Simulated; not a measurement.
# Fe4Al4, r2SCAN: a self-consistent calculation at fixed positions

Program: an electronic-structure code (development build), plane waves with its own PAW datasets. The cell is disordered. It was generated, and needn't be a real material.

## Input

Lengths are in Å, energies in eV and positions fractional. Keys for the starting density, mixing and convergence are left out.

```yaml
crystal:
  lattice:
    - [5.168646, -0.518897, 0.143454]
    - [0.510789, 4.279803, -0.965364]
    - [-0.555885, -0.139072, 4.804305]
  atoms:
    - { symbol: Fe, position: [0.152568, 0.644889, 0.838337] }
    - { symbol: Fe, position: [0.163564, 0.52484, 0.313834] }
    - { symbol: Fe, position: [0.345033, 0.160016, 0.902342] }
    - { symbol: Fe, position: [0.573586, 0.778364, 0.534544] }
    - { symbol: Al, position: [0.752982, 0.636126, 0.079765] }
    - { symbol: Al, position: [0.810226, 0.315852, 0.562973] }
    - { symbol: Al, position: [0.116187, 0.018233, 0.289717] }
    - { symbol: Al, position: [0.801431, 0.100191, 0.952813] }
kpoints:
  mp_grid: { grid: [4, 4, 4], shift: [0.0, 0.0, 0.0] }
magnetization:
  spin_polarized: false
scf:
  occupations: { method: tetrahedron }
  lower_state_search: "off"
hamiltonian:
  pseudopotentials: { kind: paw }
  xc: r2scan
basis:
  ecutwfc: 500
```

## Result

- Free energy: -20097.1287 eV per cell, -2512.1411 eV per atom (its zero depends on the PAW datasets)
- Valence electrons: 76
- k-points at the start of the run: 36
- Spin: not polarised

Electrons near each atom are the smooth valence density's integral over a sphere (radii in Å: Fe 1.40, Al 1.40). The spheres may overlap, only waves up to 11 Å⁻¹ are summed, and the values aren't ionic charges.

| Atom | Electrons |
|---|---|
| Fe 1 | 15.97 |
| Fe 2 | 16.19 |
| Fe 3 | 15.78 |
| Fe 4 | 15.85 |
| Al 5 | 2.69 |
| Al 6 | 2.60 |
| Al 7 | 2.93 |
| Al 8 | 2.89 |

Long-wave Fourier components of the smooth valence density, as its integral over the cell times exp(-iG·r), in electrons:

| h k l | d, Å | Re | Im |
|---|---|---|---|
| 1 0 0 | 5.178 | -2.56 | -25.2 |
| 0 0 1 | 4.658 | 0.73 | 8.68 |
| 0 1 0 | 4.267 | -10.9 | 13.4 |
| 0 1 -1 | 3.650 | 6.94 | -24.2 |
| 1 0 -1 | 3.617 | 3.60 | -7.29 |
| 1 0 1 | 3.327 | 8.91 | -20.4 |
| 1 -1 0 | 3.309 | -11.5 | 10.1 |
| 1 1 0 | 3.277 | -19.3 | 12.3 |
| 1 1 -1 | 3.067 | -1.31 | 12.7 |
| 1 -1 1 | 2.906 | 8.49 | -22.3 |
| 0 1 1 | 2.806 | 1.26 | -6.03 |
| 2 0 0 | 2.589 | -6.33 | -17.7 |
| 1 -1 -1 | 2.528 | -12.1 | -20.1 |
| 1 1 1 | 2.410 | 2.55 | 8.44 |

This state isn't known to be the ground state.
